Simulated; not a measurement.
# CrF5Mg, revPBE: a self-consistent calculation at fixed positions

Program: an electronic-structure code (development build), plane waves with its own PAW datasets. The cell is a crystal's, with a point defect. It was generated, and needn't be a real material.

## Input

Lengths are in Å, energies in eV and positions fractional. Keys for the starting density, mixing and convergence are left out.

```yaml
crystal:
  lattice:
    - [5.204784, 0.003972, 0.008385]
    - [-2.598952, 4.501313, -0.011432]
    - [0.004922, -3.009389, 4.50592]
  atoms:
    - { symbol: Cr, position: [0.000991, 0.00581, 0.00302] }
    - { symbol: F, position: [0.860157, 0.104162, 0.754215] }
    - { symbol: F, position: [0.661129, 0.529451, 0.75963] }
    - { symbol: F, position: [0.755661, 0.09565, 0.228698] }
    - { symbol: F, position: [0.148335, 0.909797, 0.242234] }
    - { symbol: F, position: [0.343466, 0.484982, 0.234537] }
    - { symbol: Mg, position: [0.503926, 0.003285, 0.507441] }
kpoints:
  mp_grid: { grid: [4, 5, 4], shift: [0.0, 0.5, 0.5] }
magnetization:
  spin_polarized: false
scf:
  occupations: { method: fermi_dirac }
  lower_state_search: "off"
hamiltonian:
  pseudopotentials: { kind: paw }
  xc: revpbe
total_charge: 1
basis:
  ecutwfc: 420
```

## Result

- Free energy: -9363.2465 eV per cell, -1337.6066 eV per atom (its zero depends on the PAW datasets)
- Energy extrapolated to zero smearing: -9363.0671 eV per cell
- Valence electrons: 58
- k-points at the start of the run: 40
- Spin: not polarised

Electrons near each atom are the smooth valence density's integral over a sphere (radii in Å: Cr 1.40, F 0.96, Mg 1.40). The spheres may overlap, only waves up to 11 Å⁻¹ are summed, and the values aren't ionic charges.

| Atom | Electrons |
|---|---|
| Cr 1 | 14.07 |
| F 2 | 6.68 |
| F 3 | 6.67 |
| F 4 | 6.66 |
| F 5 | 6.67 |
| F 6 | 6.68 |
| Mg 7 | 9.25 |

Long-wave Fourier components of the smooth valence density, as its integral over the cell times exp(-iG·r), in electrons:

| h k l | d, Å | Re | Im |
|---|---|---|---|
| 0 0 1 | 4.501 | 5.30 | -6.24 |
| 1 0 0 | 4.279 | 4.06 | 6.44 |
| 0 1 -1 | 4.276 | 0.98 | 4.69 |
| 1 -1 0 | 4.266 | 8.46 | 6.07 |
| 1 -1 1 | 3.754 | 19.9 | 3.79 |
| 1 0 -1 | 3.748 | 31.3 | 0.63 |
| 0 1 0 | 3.741 | 20.5 | -3.87 |
| 0 1 -2 | 2.705 | 13.4 | 4.23 |
| 1 0 1 | 2.704 | 3.29 | -0.11 |
| 1 -1 -1 | 2.696 | 13.7 | -1.47 |
| 2 -1 0 | 2.602 | 6.00 | -2.40 |
| 1 1 -1 | 2.602 | 6.00 | 3.74 |
| 1 -2 1 | 2.599 | 0.36 | 3.76 |
| 1 -1 2 | 2.321 | -1.36 | -2.95 |

This state isn't known to be the ground state.
